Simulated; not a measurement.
# CoSc3C4, LDA with spin-orbit coupling: a self-consistent calculation at fixed positions

Program: an electronic-structure code (development build), plane waves with its own PAW datasets. The cell is strained, with displaced atoms. It was generated, and needn't be a real material.

## Input

Lengths are in Å, energies in eV and positions fractional. Keys for the starting density, mixing and convergence are left out.

```yaml
crystal:
  lattice:
    - [-0.019114, 4.361461, 0.007389]
    - [3.319571, -0.014839, -0.017171]
    - [1.680555, 2.163179, -6.140697]
  atoms:
    - { symbol: Co, position: [0.006549, 0.51028, 0.999669], spin: 3, spin_axis: [0.24993, 0.32171, -0.91325] }
    - { symbol: Sc, position: [0.496826, 0.996893, 7.4e-05] }
    - { symbol: Sc, position: [0.799375, 0.805091, 0.380415] }
    - { symbol: Sc, position: [0.193339, 0.187789, 0.620823] }
    - { symbol: C, position: [0.459031, 0.618943, 0.750558] }
    - { symbol: C, position: [0.79144, 0.631745, 0.746306] }
    - { symbol: C, position: [0.538681, 0.371125, 0.251771] }
    - { symbol: C, position: [0.20508, 0.375337, 0.252609] }
kpoints:
  mp_grid: { grid: [5, 6, 3], shift: [0.5, 0.0, 0.5] }
magnetization:
  noncollinear: true
  spin_orbit: true
scf:
  occupations: { method: fermi_dirac }
hamiltonian:
  pseudopotentials: { kind: paw_fr }
  xc: lda
basis:
  ecutwfc: 420
```

## Result

- Free energy: -12306.4572 eV per cell, -1538.3071 eV per atom (its zero depends on the PAW datasets)
- Energy extrapolated to zero smearing: -12306.4051 eV per cell
- Valence electrons: 66
- k-points at the start of the run: 90
- Spin: spinor wavefunctions, with every site's spin moment under 0.01 μB

Electrons near each atom are the smooth valence density's integral over a sphere (radii in Å: Co 1.39, Sc 1.40, C 1.06). The spheres may overlap, only waves up to 11 Å⁻¹ are summed, and the values aren't ionic charges.

| Atom | Electrons |
|---|---|
| Co 1 | 17.12 |
| Sc 2 | 10.04 |
| Sc 3 | 9.92 |
| Sc 4 | 9.91 |
| C 5 | 4.12 |
| C 6 | 4.09 |
| C 7 | 4.09 |
| C 8 | 4.07 |

Long-wave Fourier components of the smooth valence density, as its integral over the cell times exp(-iG·r), in electrons:

| h k l | d, Å | Re | Im |
|---|---|---|---|
| 0 0 1 | 6.136 | 11.3 | 0.08 |
| 1 0 0 | 4.114 | 7.46 | -0.66 |
| 1 0 1 | 4.105 | 8.67 | -0.68 |
| 0 1 1 | 3.212 | -8.26 | 1.02 |
| 0 1 0 | 3.196 | -8.45 | 1.05 |
| 0 0 2 | 3.068 | 10.4 | 0.08 |
| 1 0 -1 | 2.988 | -1.73 | -0.97 |
| 1 0 2 | 2.979 | -2.06 | -0.83 |
| 1 -1 0 | 2.653 | -1.88 | -0.25 |
| 1 1 1 | 2.630 | -2.01 | 1.51 |
| 0 1 2 | 2.590 | -10.3 | 0.66 |
| 0 1 -1 | 2.565 | -10.1 | 0.66 |
| 1 -1 -1 | 2.444 | -24.3 | -0.43 |
| 1 -1 1 | 2.426 | -23.6 | -0.03 |

This state isn't known to be the ground state.
